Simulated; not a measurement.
# Mg3Er3W3, LDA: a self-consistent calculation at fixed positions

Program: an electronic-structure code (development build), plane waves with its own PAW datasets. The cell is a known structure type with other elements put in, at an estimated volume. It was generated, and needn't be a real material.

## Input

Lengths are in Å, energies in eV and positions fractional. Keys for the starting density, mixing and convergence are left out.

```yaml
crystal:
  lattice:
    - [3.574807, 6.191744, 0.0]
    - [-3.574807, 6.191744, 0.0]
    - [0.0, 0.0, 4.357433]
  atoms:
    - { symbol: Mg, position: [0.2433, 0.7567, 0.5] }
    - { symbol: Mg, position: [0.7567, 0.0, 0.5] }
    - { symbol: Mg, position: [0.0, 0.2433, 0.5] }
    - { symbol: Er, position: [0.57157, 0.42843, 0.0] }
    - { symbol: Er, position: [0.42843, 0.0, 0.0] }
    - { symbol: Er, position: [0.0, 0.57157, 0.0] }
    - { symbol: W, position: [0.6667, 0.6666, 0.5] }
    - { symbol: W, position: [0.3333, 0.3334, 0.5] }
    - { symbol: W, position: [0.0, 0.0, 0.0] }
kpoints:
  mp_grid: { grid: [3, 3, 4], shift: [0.0, 0.0, 0.5] }
magnetization:
  spin_polarized: false
scf:
  occupations: { method: fermi_dirac, width: 0.0491 }
  lower_state_search: "off"
hamiltonian:
  pseudopotentials: { kind: paw }
  xc: lda
basis:
  ecutwfc: 420
```

## Result

- Free energy: -71672.0435 eV per cell, -7963.5604 eV per atom (its zero depends on the PAW datasets)
- Energy extrapolated to zero smearing: -71671.8246 eV per cell
- Valence electrons: 138
- k-points at the start of the run: 8
- Spin: not polarised

Electrons near each atom are the smooth valence density's integral over a sphere (radii in Å: Mg 1.40, Er 1.40, W 1.40). The spheres may overlap, only waves up to 11 Å⁻¹ are summed, and the values aren't ionic charges.

| Atom | Electrons |
|---|---|
| Mg 1 | 9.28 |
| Mg 2 | 9.28 |
| Mg 3 | 9.28 |
| Er 4 | 20.12 |
| Er 5 | 20.12 |
| Er 6 | 20.12 |
| W 7 | 12.34 |
| W 8 | 12.34 |
| W 9 | 12.33 |

Long-wave Fourier components of the smooth valence density, as its integral over the cell times exp(-iG·r), in electrons:

| h k l | d, Å | Re | Im |
|---|---|---|---|
| 0 1 0 | 6.192 | -5.92 | 0.00 |
| 1 0 0 | 6.192 | -5.91 | 0.00 |
| 1 1 0 | 6.192 | -5.91 | 0.00 |
| 0 0 1 | 4.357 | 18.0 | 0.00 |
| 1 2 0 | 3.575 | 0.25 | -11.9 |
| 1 -1 0 | 3.575 | 0.25 | -11.9 |
| 2 1 0 | 3.575 | 0.25 | 11.9 |
| 0 1 1 | 3.563 | -3.76 | 0.00 |
| 0 1 -1 | 3.563 | -3.76 | 0.00 |
| 1 0 1 | 3.563 | -3.77 | 0.00 |
| 1 0 -1 | 3.563 | -3.77 | 0.00 |
| 1 1 1 | 3.563 | -3.77 | 0.00 |
| 1 1 -1 | 3.563 | -3.77 | 0.00 |
| 0 2 0 | 3.096 | 26.1 | 0.00 |

This state isn't known to be the ground state.
